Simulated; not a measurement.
# Yb2Be4, PBE: a self-consistent calculation at fixed positions

Program: an electronic-structure code (development build), plane waves with its own PAW datasets. The cell is a known structure type with other elements put in, then strained and with its atoms displaced. It was generated, and needn't be a real material.

## Input

Lengths are in Å, energies in eV and positions fractional. Keys for the starting density, mixing and convergence are left out.

```yaml
crystal:
  lattice:
    - [0.025102, 4.286662, 4.27652]
    - [4.283741, 0.024842, 4.27678]
    - [4.305372, 4.308552, 0.003211]
  atoms:
    - { symbol: Yb, position: [0.993797, 0.044895, 0.943046] }
    - { symbol: Yb, position: [0.196238, 0.264573, 0.317158] }
    - { symbol: Be, position: [0.66849, 0.606667, 0.628364] }
    - { symbol: Be, position: [0.128545, 0.604815, 0.646556] }
    - { symbol: Be, position: [0.682017, 0.60708, 0.116738] }
    - { symbol: Be, position: [0.625195, 0.051264, 0.672868] }
kpoints:
  mp_grid: { grid: [4, 4, 4], shift: [0.5, 0.5, 0.5] }
magnetization:
  spin_polarized: true
scf:
  occupations: { method: fermi_dirac, width: 0.0983 }
hamiltonian:
  pseudopotentials: { kind: paw }
  xc: pbe
basis:
  ecutwfc: 420
```

## Result

- Free energy: -27955.4870 eV per cell, -4659.2478 eV per atom (its zero depends on the PAW datasets)
- Energy extrapolated to zero smearing: -27955.3620 eV per cell
- Valence electrons: 56
- k-points at the start of the run: 32
- Spin: collinear, with every site's spin moment under 0.01 μB

Electrons near each atom are the smooth valence density's integral over a sphere (radii in Å: Yb 1.40, Be 1.31). The spheres may overlap, only waves up to 11 Å⁻¹ are summed, and the values aren't ionic charges.

| Atom | Electrons |
|---|---|
| Yb 1 | 21.92 |
| Yb 2 | 21.91 |
| Be 3 | 1.24 |
| Be 4 | 1.19 |
| Be 5 | 1.19 |
| Be 6 | 1.21 |

Long-wave Fourier components of the smooth valence density, as its integral over the cell times exp(-iG·r), in electrons:

| h k l | d, Å | Re | Im |
|---|---|---|---|
| 1 1 1 | 4.963 | 22.1 | 20.5 |
| 0 0 1 | 4.958 | 9.35 | -9.14 |
| 0 1 0 | 4.925 | 15.8 | -23.9 |
| 1 0 0 | 4.925 | 25.9 | -16.1 |
| 1 0 1 | 4.285 | -1.57 | 9.17 |
| 0 1 1 | 4.282 | 2.24 | 11.0 |
| 1 1 0 | 4.275 | -1.04 | -9.52 |
| 1 1 2 | 3.046 | 28.3 | -1.74 |
| 2 1 1 | 3.027 | 32.5 | 5.27 |
| 1 2 1 | 3.026 | 32.2 | -7.37 |
| 0 1 -1 | 3.025 | 28.9 | -4.64 |
| 1 0 -1 | 3.024 | 27.6 | 6.32 |
| 1 -1 0 | 3.012 | 30.4 | 11.9 |
| 2 1 2 | 2.592 | 9.31 | -7.58 |

This state isn't known to be the ground state.
